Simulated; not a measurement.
# Cd3, a composed functional: a self-consistent calculation at fixed positions

Program: an electronic-structure code (development build), plane waves with its own PAW datasets. The cell is a crystal's, with a point defect. It was generated, and needn't be a real material.

## Input

Lengths are in Å, energies in eV and positions fractional. Keys for the starting density, mixing and convergence are left out.

```yaml
crystal:
  lattice:
    - [4.559331, 0.01213, 0.037021]
    - [0.01213, 4.616208, 0.017671]
    - [0.036114, 0.017239, 4.439237]
  atoms:
    - { symbol: Cd, position: [0.022386, 0.476712, 0.523332] }
    - { symbol: Cd, position: [0.491014, 0.004188, 0.476356] }
    - { symbol: Cd, position: [0.506877, 0.519946, 0.984934] }
kpoints:
  mp_grid: { grid: [4, 4, 4], shift: [0.5, 0.5, 0.0] }
magnetization:
  spin_polarized: false
scf:
  occupations: { method: fermi_dirac }
  lower_state_search: "off"
hamiltonian:
  pseudopotentials: { kind: paw }
  xc:
    exchange: { pbe: { weight: 1.0, kappa: 1.218, mu: 0.2576 } }
    correlation: pbesol
basis:
  ecutwfc: 420
```

## Result

- Free energy: -24903.1336 eV per cell, -8301.0445 eV per atom (its zero depends on the PAW datasets)
- Energy extrapolated to zero smearing: -24903.1119 eV per cell
- Valence electrons: 60
- k-points at the start of the run: 32
- Spin: not polarised

Electrons near each atom are the smooth valence density's integral over a sphere (radii in Å: Cd 1.40). The spheres may overlap, only waves up to 11 Å⁻¹ are summed, and the values aren't ionic charges.

| Atom | Electrons |
|---|---|
| Cd 1 | 18.65 |
| Cd 2 | 18.64 |
| Cd 3 | 18.65 |

Long-wave Fourier components of the smooth valence density, as its integral over the cell times exp(-iG·r), in electrons:

| h k l | d, Å | Re | Im |
|---|---|---|---|
| 0 1 0 | 4.616 | -16.3 | -0.79 |
| 1 0 0 | 4.559 | -16.7 | -2.54 |
| 0 0 1 | 4.439 | -16.1 | 1.52 |
| 1 1 0 | 3.252 | -14.3 | -2.89 |
| 1 -1 0 | 3.235 | -13.5 | 4.00 |
| 0 1 1 | 3.212 | -13.9 | -1.29 |
| 1 0 1 | 3.206 | -13.7 | 6.12 |
| 0 1 -1 | 3.187 | -14.0 | 9.54 |
| 1 0 -1 | 3.155 | -13.8 | 0.55 |
| 1 1 1 | 2.645 | 36.4 | -0.44 |
| 1 -1 1 | 2.622 | 34.9 | -0.18 |
| 1 -1 -1 | 2.607 | 36.2 | -2.64 |
| 1 1 -1 | 2.602 | 35.6 | -2.73 |
| 0 2 0 | 2.308 | 31.7 | -0.13 |

This state isn't known to be the ground state.
